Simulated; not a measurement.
# GeH4, B3LYP: a self-consistent calculation at fixed positions

Program: an electronic-structure code (development build), plane waves with its own PAW datasets. The system is an isolated atom, molecule or cluster in a periodic box.

## Input

Lengths are in Å, energies in eV and positions fractional. Keys for the starting density, mixing and convergence are left out.

```yaml
crystal:
  lattice:
    - [13.270261, 0.0, 0.0]
    - [0.0, 13.182445, 0.0]
    - [0.0, 0.0, 13.124238]
  atoms:
    - { symbol: Ge, position: [0.469551183, 0.484413986, 0.533917762] }
    - { symbol: H, position: [0.590947601, 0.475665626, 0.559365713] }
    - { symbol: H, position: [0.409052399, 0.411777343, 0.586396397] }
    - { symbol: H, position: [0.467907818, 0.46145772, 0.413603603] }
    - { symbol: H, position: [0.436215631, 0.588222657, 0.531238295] }
kpoints:
  mp_grid: { grid: [1, 1, 1], shift: [0, 0, 0] }
magnetization:
  spin_polarized: false
scf:
  occupations: { method: fermi_dirac }
hamiltonian:
  pseudopotentials: { kind: paw }
  xc: b3lyp
basis:
  ecutwfc: 420
```

## Result

- Free energy: -4367.6503 eV per cell, -873.5301 eV per atom (its zero depends on the PAW datasets)
- Valence electrons: 18
- k-points at the start of the run: 1
- Spin: not polarised

Electrons near each atom are the smooth valence density's integral over a sphere (radii in Å: Ge 1.40, H 0.66). The spheres may overlap, only waves up to 11 Å⁻¹ are summed, and the values aren't ionic charges.

| Atom | Electrons |
|---|---|
| Ge 1 | 13.59 |
| H 2 | 0.64 |
| H 3 | 0.76 |
| H 4 | 0.67 |
| H 5 | 0.75 |

Long-wave Fourier components of the smooth valence density, as its integral over the cell times exp(-iG·r), in electrons:

| h k l | d, Å | Re | Im |
|---|---|---|---|
| 1 0 0 | 13.270 | -16.9 | -3.14 |
| 0 1 0 | 13.182 | -17.2 | -1.72 |
| 0 0 1 | 13.124 | -16.9 | 3.39 |
| 1 1 0 | 9.352 | 15.9 | 4.51 |
| 1 -1 0 | 9.352 | 16.5 | 1.33 |
| 1 0 1 | 9.331 | 16.5 | -0.18 |
| 1 0 -1 | 9.331 | 15.3 | 6.05 |
| 0 1 1 | 9.301 | 16.5 | -1.66 |
| 0 1 -1 | 9.301 | 15.8 | 4.74 |
| 1 1 1 | 7.616 | -15.8 | -1.31 |
| 1 1 -1 | 7.616 | -14.2 | -7.04 |
| 1 -1 1 | 7.616 | -15.7 | 1.74 |
| 1 -1 -1 | 7.616 | -15.3 | -4.37 |
| 2 0 0 | 6.635 | 14.1 | 5.75 |

This state isn't known to be the ground state.
